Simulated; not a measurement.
# Ba2Cd2Sb2F2, a composed functional: a self-consistent calculation at fixed positions

Program: an electronic-structure code (development build), plane waves with its own PAW datasets. The cell is strained, with displaced atoms. It was generated, and needn't be a real material.

## Input

Lengths are in Å, energies in eV and positions fractional. Keys for the starting density, mixing and convergence are left out.

```yaml
crystal:
  lattice:
    - [4.55709, 0.020471, -0.047675]
    - [0.020471, 4.619318, 0.02696]
    - [-0.101406, 0.057345, 9.777885]
  atoms:
    - { symbol: Ba, position: [0.291057, 0.296951, 0.392609] }
    - { symbol: Ba, position: [0.794289, 0.763362, 0.654803] }
    - { symbol: Cd, position: [0.234084, 0.811292, 0.98939] }
    - { symbol: Cd, position: [0.729125, 0.299742, 0.982406] }
    - { symbol: Sb, position: [0.268006, 0.279648, 0.820683] }
    - { symbol: Sb, position: [0.689985, 0.727792, 0.225737] }
    - { symbol: F, position: [0.226289, 0.758174, 0.50474] }
    - { symbol: F, position: [0.739443, 0.214099, 0.489657] }
kpoints:
  mp_grid: { grid: [3, 3, 1], shift: [0, 0, 0] }
magnetization:
  spin_polarized: false
scf:
  occupations: { method: fermi_dirac }
hamiltonian:
  pseudopotentials: { kind: paw }
  xc: { preset: r2scan0, exx: 0.33 }
basis:
  ecutwfc: 500
```

## Result

The hybrid ran on the mesh above. Its free energy and density were then corrected to a 4×4×2 mesh, by adding the change that an r2SCAN run showed between the two meshes.

- Free energy: -43090.2565 eV per cell, -5386.2821 eV per atom (its zero depends on the PAW datasets)
- Valence electrons: 104
- k-points at the start of the run: 5
- Spin: not polarised

Electrons near each atom are the smooth valence density's integral over a sphere (radii in Å: Ba 1.40, Cd 1.40, Sb 1.40, F 0.96). The spheres may overlap, only waves up to 11 Å⁻¹ are summed, and the values aren't ionic charges.

| Atom | Electrons |
|---|---|
| Ba 1 | 7.44 |
| Ba 2 | 7.33 |
| Cd 3 | 18.67 |
| Cd 4 | 18.72 |
| Sb 5 | 13.32 |
| Sb 6 | 13.10 |
| F 7 | 6.79 |
| F 8 | 6.80 |

Long-wave Fourier components of the smooth valence density, as its integral over the cell times exp(-iG·r), in electrons:

| h k l | d, Å | Re | Im |
|---|---|---|---|
| 0 0 1 | 9.776 | 20.8 | 3.53 |
| 0 0 2 | 4.888 | 26.0 | 12.4 |
| 0 1 0 | 4.619 | -2.16 | -0.01 |
| 1 0 0 | 4.556 | -5.50 | -0.86 |
| 0 1 1 | 4.196 | 12.6 | -1.64 |
| 1 0 -1 | 4.163 | -14.7 | -7.07 |
| 0 1 -1 | 4.157 | -14.1 | -3.24 |
| 1 0 1 | 4.097 | 10.7 | 2.80 |
| 0 1 2 | 3.377 | 25.2 | -8.09 |
| 1 0 -2 | 3.368 | -12.0 | -2.95 |
| 0 1 -2 | 3.337 | -15.5 | -2.83 |
| 1 0 2 | 3.299 | 18.7 | -7.08 |
| 0 0 3 | 3.259 | 7.85 | 10.4 |
| 1 1 0 | 3.259 | 14.5 | -2.71 |

This state isn't known to be the ground state.
